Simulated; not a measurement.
# ISbEu2, a composed functional: a self-consistent calculation at fixed positions

Program: an electronic-structure code (development build), plane waves with its own PAW datasets. The cell is a known structure type with other elements put in, then strained and with its atoms displaced. It was generated, and needn't be a real material.

## Input

Lengths are in Å, energies in eV and positions fractional. Keys for the starting density, mixing and convergence are left out.

```yaml
crystal:
  lattice:
    - [2.333657, 3.978209, 0.061204]
    - [-2.298547, 3.957939, 0.05616]
    - [-0.002956, -2.527871, 7.929124]
  atoms:
    - { symbol: I, position: [0.015476, 0.984301, 0.001371], spin: 0.0 }
    - { symbol: Sb, position: [0.50807, 0.503464, 0.506068], spin: 0.0 }
    - { symbol: Eu, position: [0.248915, 0.222768, 0.69327], spin: 7.0 }
    - { symbol: Eu, position: [0.76057, 0.76722, 0.301413], spin: -7.0 }
kpoints:
  mp_grid: { grid: [3, 3, 1], shift: [0, 0, 0] }
magnetization:
  spin_polarized: true
scf:
  occupations: { method: fermi_dirac }
hamiltonian:
  pseudopotentials: { kind: paw }
  xc: { exchange: pbesol, correlation: pbesol, exx: { coeff: 0.095 } }
basis:
  ecutwfc: 420
```

## Result

The hybrid ran on the mesh above. Its free energy and density were then corrected to a 5×5×3 mesh, by adding the change that a PBEsol run showed between the two meshes.

- Free energy: -31216.0801 eV per cell, -7804.0200 eV per atom (its zero depends on the PAW datasets)
- Valence electrons: 66
- k-points at the start of the run: 5
- Spin: collinear
- Total spin moment of the cell: about 0.0 μB

Electrons near each atom are the smooth valence density's integral over a sphere (radii in Å: I 1.40, Sb 1.40, Eu 1.40). The spheres may overlap, only waves up to 11 Å⁻¹ are summed, and the values aren't ionic charges. The spin moments are the program's own, from other spheres that don't overlap.

| Atom | Electrons | Spin moment, μB |
|---|---|---|
| I 1 | 15.11 | 0.00 |
| Sb 2 | 13.39 | 0.00 |
| Eu 3 | 14.86 | 6.87 |
| Eu 4 | 14.83 | -6.88 |

Long-wave Fourier components of the smooth valence density, as its integral over the cell times exp(-iG·r), in electrons:

| h k l | d, Å | Re | Im |
|---|---|---|---|
| 0 0 1 | 7.966 | -8.54 | 0.23 |
| 0 0 2 | 3.983 | 4.86 | -1.68 |
| 1 0 0 | 3.971 | 2.23 | -0.67 |
| 0 1 0 | 3.939 | 4.65 | 1.56 |
| 1 1 -1 | 3.895 | 5.24 | 0.45 |
| 1 1 0 | 3.798 | -0.12 | -0.80 |
| 1 0 -1 | 3.787 | 0.58 | -0.17 |
| 0 1 -1 | 3.765 | -0.07 | 1.13 |
| 1 0 1 | 3.359 | 40.7 | -2.30 |
| 0 1 1 | 3.335 | 39.5 | 1.31 |
| 1 1 -2 | 3.260 | 38.6 | -0.35 |
| 1 1 1 | 3.098 | 11.2 | 1.12 |
| 1 0 -2 | 3.050 | 13.1 | -1.80 |
| 0 1 -2 | 3.041 | 11.4 | 0.68 |

This state isn't known to be the ground state.
